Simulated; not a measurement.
# ReAlC2Mg, PBE: a self-consistent calculation at fixed positions

Program: an electronic-structure code (development build), plane waves with its own PAW datasets. The cell is a crystal's, with a point defect. It was generated, and needn't be a real material.

## Input

Lengths are in Å, energies in eV and positions fractional. Keys for the starting density, mixing and convergence are left out.

```yaml
crystal:
  lattice:
    - [3.493878, 0.087064, -0.032118]
    - [-1.671539, 2.865894, 0.019411]
    - [-0.055324, 0.006667, 5.956818]
  atoms:
    - { symbol: Re, position: [0.313815, 0.648517, 0.360164] }
    - { symbol: Al, position: [0.657672, 0.328917, 0.641871] }
    - { symbol: C, position: [0.433461, 0.735672, 0.720173] }
    - { symbol: C, position: [0.660833, 0.31448, 0.256431] }
    - { symbol: Mg, position: [0.993867, 0.992757, 0.988902] }
kpoints:
  mp_grid: { grid: [6, 6, 3], shift: [0.5, 0.5, 0.0] }
magnetization:
  spin_polarized: false
scf:
  occupations: { method: cold, width: 0.246 }
  lower_state_search: "off"
hamiltonian:
  pseudopotentials: { kind: paw }
  xc: pbe
basis:
  ecutwfc: 420
```

## Result

- Free energy: -13828.8811 eV per cell, -2765.7762 eV per atom (its zero depends on the PAW datasets)
- Energy extrapolated to zero smearing: -13828.8924 eV per cell
- Valence electrons: 36
- k-points at the start of the run: 54
- Spin: not polarised

Electrons near each atom are the smooth valence density's integral over a sphere (radii in Å: Re 1.40, Al 1.40, C 1.06, Mg 1.40). The spheres may overlap, only waves up to 11 Å⁻¹ are summed, and the values aren't ionic charges.

| Atom | Electrons |
|---|---|
| Re 1 | 14.18 |
| Al 2 | 3.29 |
| C 3 | 3.99 |
| C 4 | 3.95 |
| Mg 5 | 9.06 |

Long-wave Fourier components of the smooth valence density, as its integral over the cell times exp(-iG·r), in electrons:

| h k l | d, Å | Re | Im |
|---|---|---|---|
| 0 0 1 | 5.956 | -1.29 | -7.60 |
| 1 0 0 | 3.062 | -0.10 | -5.96 |
| 0 0 2 | 2.978 | 0.69 | 7.80 |
| 1 -1 0 | 2.927 | 0.64 | 6.87 |
| 0 1 0 | 2.907 | 0.95 | 6.63 |
| 1 0 -1 | 2.739 | 12.0 | 2.89 |
| 1 0 1 | 2.707 | 6.32 | 6.10 |
| 1 -1 -1 | 2.645 | 7.97 | -7.74 |
| 0 1 1 | 2.615 | 10.0 | 0.81 |
| 1 -1 1 | 2.610 | 10.4 | -0.41 |
| 0 1 -1 | 2.609 | 8.80 | -7.64 |
| 1 0 -2 | 2.151 | 3.95 | 1.18 |
| 1 0 2 | 2.119 | 12.4 | -0.29 |
| 1 -1 -2 | 2.106 | 11.1 | 0.65 |

This state isn't known to be the ground state.
